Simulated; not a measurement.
# InNd3, PBE: a self-consistent calculation at fixed positions

Program: an electronic-structure code (development build), plane waves with its own PAW datasets. The cell is strained, with displaced atoms. It was generated, and needn't be a real material.

## Input

Lengths are in Å, energies in eV and positions fractional. Keys for the starting density, mixing and convergence are left out.

```yaml
crystal:
  lattice:
    - [4.903334, 0.029259, 0.033718]
    - [0.029259, 4.79095, -0.049274]
    - [0.033718, -0.049274, 4.863834]
  atoms:
    - { symbol: In, position: [0.99362, 0.022545, 0.979588] }
    - { symbol: Nd, position: [0.987661, 0.480008, 0.481421] }
    - { symbol: Nd, position: [0.477882, 0.971466, 0.451012] }
    - { symbol: Nd, position: [0.501337, 0.495029, 0.002652] }
kpoints:
  mp_grid: { grid: [4, 4, 4], shift: [0.0, 0.0, 0.5] }
magnetization:
  spin_polarized: true
scf:
  occupations: { method: fermi_dirac, width: 0.0234 }
hamiltonian:
  pseudopotentials: { kind: paw }
  xc: pbe
basis:
  ecutwfc: 420
```

## Result

- Free energy: -27591.6730 eV per cell, -6897.9182 eV per atom (its zero depends on the PAW datasets)
- Energy extrapolated to zero smearing: -27591.6684 eV per cell
- Valence electrons: 55
- k-points at the start of the run: 32
- Spin: collinear
- Total spin moment of the cell: about 11.6 μB

Electrons near each atom are the smooth valence density's integral over a sphere (radii in Å: In 1.40, Nd 1.40). The spheres may overlap, only waves up to 11 Å⁻¹ are summed, and the values aren't ionic charges. The spin moments are the program's own, from other spheres that don't overlap.

| Atom | Electrons | Spin moment, μB |
|---|---|---|
| In 1 | 11.58 | -0.07 |
| Nd 2 | 11.67 | 3.55 |
| Nd 3 | 11.69 | 3.54 |
| Nd 4 | 11.69 | 3.52 |

Long-wave Fourier components of the smooth valence density, as its integral over the cell times exp(-iG·r), in electrons:

| h k l | d, Å | Re | Im |
|---|---|---|---|
| 1 0 0 | 4.903 | 0.29 | -0.12 |
| 0 0 1 | 4.863 | 0.71 | -3.12 |
| 0 1 0 | 4.790 | 0.10 | -1.25 |
| 1 0 1 | 3.477 | 0.10 | 3.49 |
| 0 1 -1 | 3.448 | 0.60 | -1.60 |
| 1 1 0 | 3.447 | 1.35 | -4.64 |
| 1 0 -1 | 3.429 | 0.72 | -1.81 |
| 1 -1 0 | 3.405 | 0.74 | 1.91 |
| 0 1 1 | 3.378 | 1.55 | -1.92 |
| 1 -1 1 | 2.822 | 24.7 | 3.84 |
| 1 1 -1 | 2.819 | 25.0 | -0.79 |
| 1 1 1 | 2.806 | 23.6 | 5.61 |
| 1 -1 -1 | 2.758 | 24.0 | -2.71 |
| 2 0 0 | 2.451 | 20.6 | 2.51 |

This state isn't known to be the ground state. An open f shell has many self-consistent states, and a run often ends in a higher one.
